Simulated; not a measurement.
# Ti2Ce6, PBE: a self-consistent calculation at fixed positions

Program: an electronic-structure code (development build), plane waves with its own PAW datasets. The cell is a known structure type with other elements put in, at an estimated volume. It was generated, and needn't be a real material.

## Input

Lengths are in Å, energies in eV and positions fractional. Keys for the starting density, mixing and convergence are left out.

```yaml
crystal:
  lattice:
    - [7.00929355, 0.0, 0.0]
    - [-3.50464628, 6.07022919, 0.0]
    - [0.0, 0.0, 5.42491232]
  atoms:
    - { symbol: Ti, position: [0.3333, 0.6667, 0.25] }
    - { symbol: Ti, position: [0.6666, 0.3333, 0.75] }
    - { symbol: Ce, position: [0.8238, 0.6476, 0.25] }
    - { symbol: Ce, position: [0.1762, 0.8238, 0.75] }
    - { symbol: Ce, position: [0.3524, 0.1762, 0.25] }
    - { symbol: Ce, position: [0.1762, 0.3524, 0.75] }
    - { symbol: Ce, position: [0.8238, 0.1762, 0.25] }
    - { symbol: Ce, position: [0.6476, 0.8238, 0.75] }
kpoints:
  mp_grid: { grid: [3, 3, 4], shift: [0.0, 0.0, 0.0] }
magnetization:
  spin_polarized: true
scf:
  occupations: { method: fermi_dirac, width: 0.0579 }
hamiltonian:
  pseudopotentials: { kind: paw }
  xc: pbe
basis:
  ecutwfc: 420
```

## Result

- Free energy: -44451.0842 eV per cell, -5556.3855 eV per atom (its zero depends on the PAW datasets)
- Energy extrapolated to zero smearing: -44450.9142 eV per cell
- Valence electrons: 96
- k-points at the start of the run: 12
- Spin: collinear
- Total spin moment of the cell: about 2.0 μB

Electrons near each atom are the smooth valence density's integral over a sphere (radii in Å: Ti 1.40, Ce 1.40). The spheres may overlap, only waves up to 11 Å⁻¹ are summed, and the values aren't ionic charges. The spin moments are the program's own, from other spheres that don't overlap.

| Atom | Electrons | Spin moment, μB |
|---|---|---|
| Ti 1 | 10.63 | -0.17 |
| Ti 2 | 10.63 | -0.17 |
| Ce 3 | 9.44 | 0.35 |
| Ce 4 | 9.44 | 0.35 |
| Ce 5 | 9.44 | 0.35 |
| Ce 6 | 9.44 | 0.35 |
| Ce 7 | 9.44 | 0.35 |
| Ce 8 | 9.44 | 0.35 |

Long-wave Fourier components of the smooth valence density, as its integral over the cell times exp(-iG·r), in electrons:

| h k l | d, Å | Re | Im |
|---|---|---|---|
| 0 1 0 | 6.070 | -5.01 | 0.00 |
| 1 0 0 | 6.070 | -5.02 | 0.00 |
| 1 -1 0 | 6.070 | -5.02 | 0.00 |
| 0 1 1 | 4.045 | 1.80 | 0.00 |
| 0 1 -1 | 4.045 | -1.80 | 0.00 |
| 1 0 1 | 4.045 | -1.80 | 0.00 |
| 1 0 -1 | 4.045 | 1.80 | 0.00 |
| 1 -1 1 | 4.045 | 1.80 | 0.00 |
| 1 -1 -1 | 4.045 | -1.80 | 0.00 |
| 1 1 0 | 3.505 | 5.14 | 0.01 |
| 1 -2 0 | 3.505 | 5.14 | 0.01 |
| 2 -1 0 | 3.505 | 5.14 | 0.01 |
| 0 2 0 | 3.035 | -21.0 | 0.00 |
| 2 0 0 | 3.035 | -21.0 | 0.00 |

This state isn't known to be the ground state. An open f shell has many self-consistent states, and a run often ends in a higher one.
